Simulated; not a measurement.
# Zn2CaSb2Sn3Te3, a composed functional: a self-consistent calculation at fixed positions

Program: an electronic-structure code (development build), plane waves with its own PAW datasets. The cell is a stack of two films. It was generated, and needn't be a real material.

## Input

Lengths are in Å, energies in eV and positions fractional. Keys for the starting density, mixing and convergence are left out.

```yaml
crystal:
  lattice:
    - [4.48463, 0.02298, -0.013429]
    - [-2.222414, 3.807659, -0.018198]
    - [-0.057295, -0.122737, 19.017554]
  atoms:
    - { symbol: Zn, position: [0.837998, 0.38616, 0.213094] }
    - { symbol: Zn, position: [0.091768, 0.979637, 0.097422] }
    - { symbol: Ca, position: [0.424553, 0.639878, 0.345453] }
    - { symbol: Sb, position: [0.84014, 0.388434, 0.038601] }
    - { symbol: Sb, position: [0.230891, 0.035358, 0.233616] }
    - { symbol: Sn, position: [0.952541, 0.602642, 0.538242] }
    - { symbol: Sn, position: [0.728056, 0.085552, 0.763338] }
    - { symbol: Sn, position: [0.274332, 0.376497, 0.953681] }
    - { symbol: Te, position: [0.692182, 0.024653, 0.471202] }
    - { symbol: Te, position: [0.362029, 0.352913, 0.659173] }
    - { symbol: Te, position: [0.036936, 0.728901, 0.85681] }
kpoints:
  mp_grid: { grid: [5, 5, 1], shift: [0.5, 0.5, 0.0] }
magnetization:
  spin_polarized: false
scf:
  occupations: { method: fermi_dirac }
  lower_state_search: "off"
hamiltonian:
  pseudopotentials: { kind: paw }
  xc: { exchange: pbe, correlation: vwn5 }
basis:
  ecutwfc: 420
```

## Result

- Free energy: -60995.0953 eV per cell, -5545.0087 eV per atom (its zero depends on the PAW datasets)
- Energy extrapolated to zero smearing: -60995.0483 eV per cell
- Valence electrons: 154
- k-points at the start of the run: 13
- Spin: not polarised

Electrons near each atom are the smooth valence density's integral over a sphere (radii in Å: Zn 1.40, Ca 1.40, Sb 1.40, Sn 1.40, Te 1.40). The spheres may overlap, only waves up to 11 Å⁻¹ are summed, and the values aren't ionic charges.

| Atom | Electrons |
|---|---|
| Zn 1 | 11.35 |
| Zn 2 | 11.27 |
| Ca 3 | 8.46 |
| Sb 4 | 13.36 |
| Sb 5 | 13.41 |
| Sn 6 | 12.25 |
| Sn 7 | 12.07 |
| Sn 8 | 12.33 |
| Te 9 | 14.37 |
| Te 10 | 14.10 |
| Te 11 | 14.18 |

Long-wave Fourier components of the smooth valence density, as its integral over the cell times exp(-iG·r), in electrons:

| h k l | d, Å | Re | Im |
|---|---|---|---|
| 0 0 1 | 19.016 | 9.53 | -0.94 |
| 0 0 2 | 9.508 | 2.97 | -7.30 |
| 0 0 3 | 6.339 | -10.9 | 6.02 |
| 0 0 4 | 4.754 | 21.0 | 1.49 |
| 1 0 0 | 3.885 | 20.1 | 0.35 |
| 1 -1 0 | 3.850 | -9.34 | -11.5 |
| 0 1 0 | 3.819 | -3.08 | -14.5 |
| 1 0 -1 | 3.815 | 23.1 | -7.99 |
| 0 0 5 | 3.803 | -3.88 | -20.6 |
| 1 0 1 | 3.797 | 18.4 | -15.0 |
| 1 -1 1 | 3.774 | -5.37 | -10.9 |
| 1 -1 -1 | 3.772 | 11.2 | -20.0 |
| 0 1 -1 | 3.753 | -3.94 | -1.48 |
| 0 1 1 | 3.735 | -6.29 | -16.9 |

This state isn't known to be the ground state.
